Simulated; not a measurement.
# Hg2Se4Co, PBEsol with spin-orbit coupling: a self-consistent calculation at fixed positions

Program: an electronic-structure code (development build), plane waves with its own PAW datasets. The cell is a known structure type with other elements put in, at an estimated volume. It was generated, and needn't be a real material.

## Input

Lengths are in Å, energies in eV and positions fractional. Keys for the starting density, mixing and convergence are left out.

```yaml
crystal:
  lattice:
    - [0.0, 5.589382, 0.0]
    - [5.589382, 0.0, 0.0]
    - [2.794691, 2.794691, -5.590833]
  atoms:
    - { symbol: Hg, position: [0.5, 0.5, 0.0] }
    - { symbol: Hg, position: [0.25, 0.75, 0.5] }
    - { symbol: Se, position: [0.876, 0.3123, 0.7792] }
    - { symbol: Se, position: [0.6877, 0.6552, 0.2208] }
    - { symbol: Se, position: [0.3448, 0.9085, 0.7792] }
    - { symbol: Se, position: [0.0915, 0.124, 0.2208] }
    - { symbol: Co, position: [0.75, 0.25, 0.5], spin: 3, spin_axis: [0.40818, 0.40818, -0.81657] }
kpoints:
  mp_grid: { grid: [4, 4, 3], shift: [0.0, 0.0, 0.0] }
magnetization:
  noncollinear: true
  spin_orbit: true
scf:
  occupations: { method: fermi_dirac }
hamiltonian:
  pseudopotentials: { kind: paw_fr }
  xc: pbesol
basis:
  ecutwfc: 420
```

## Result

- Free energy: -54206.1725 eV per cell, -7743.7389 eV per atom (its zero depends on the PAW datasets)
- Energy extrapolated to zero smearing: -54206.0864 eV per cell
- Valence electrons: 121
- k-points at the start of the run: 48
- Spin: spinor wavefunctions
- Total spin moment of the cell: about (1.3, 1.4, -1.1) μB

Electrons near each atom are the smooth valence density's integral over a sphere (radii in Å: Hg 1.40, Se 1.40, Co 1.39). The spheres may overlap, only waves up to 11 Å⁻¹ are summed, and the values aren't ionic charges. The spin moments are the program's own, under a smooth weight round each atom that overlaps its neighbours', so an atom can show some of a neighbour's spin and they needn't add up to the total.

| Atom | Electrons | Spin moment (x, y, z), μB |
|---|---|---|
| Hg 1 | 18.73 | 0.01, 0.01, -0.01 |
| Hg 2 | 18.63 | 0.01, 0.01, -0.01 |
| Se 3 | 14.93 | 0.02, 0.02, -0.02 |
| Se 4 | 14.93 | 0.02, 0.02, -0.02 |
| Se 5 | 14.93 | 0.02, 0.02, -0.02 |
| Se 6 | 14.93 | 0.02, 0.02, -0.02 |
| Co 7 | 16.36 | 1.08, 1.10, -0.86 |

Long-wave Fourier components of the smooth valence density, as its integral over the cell times exp(-iG·r), in electrons:

| h k l | d, Å | Re | Im |
|---|---|---|---|
| 0 0 1 | 5.591 | -5.08 | 0.00 |
| 0 1 0 | 5.000 | -8.24 | -1.89 |
| 0 1 1 | 5.000 | -8.24 | 1.89 |
| 1 0 0 | 5.000 | -8.24 | 1.89 |
| 1 0 1 | 5.000 | -8.24 | -1.89 |
| 1 1 1 | 3.952 | -12.5 | 0.00 |
| 1 -1 0 | 3.952 | -12.5 | 0.00 |
| 1 1 0 | 3.227 | 39.5 | -42.3 |
| 1 1 2 | 3.227 | 39.5 | 42.4 |
| 1 -1 1 | 3.227 | 39.5 | -42.3 |
| 1 -1 -1 | 3.227 | 39.5 | 42.3 |
| 0 1 2 | 3.101 | -17.0 | 3.97 |
| 0 1 -1 | 3.101 | -17.0 | -3.97 |
| 1 0 2 | 3.101 | -17.0 | -3.97 |

This state isn't known to be the ground state.
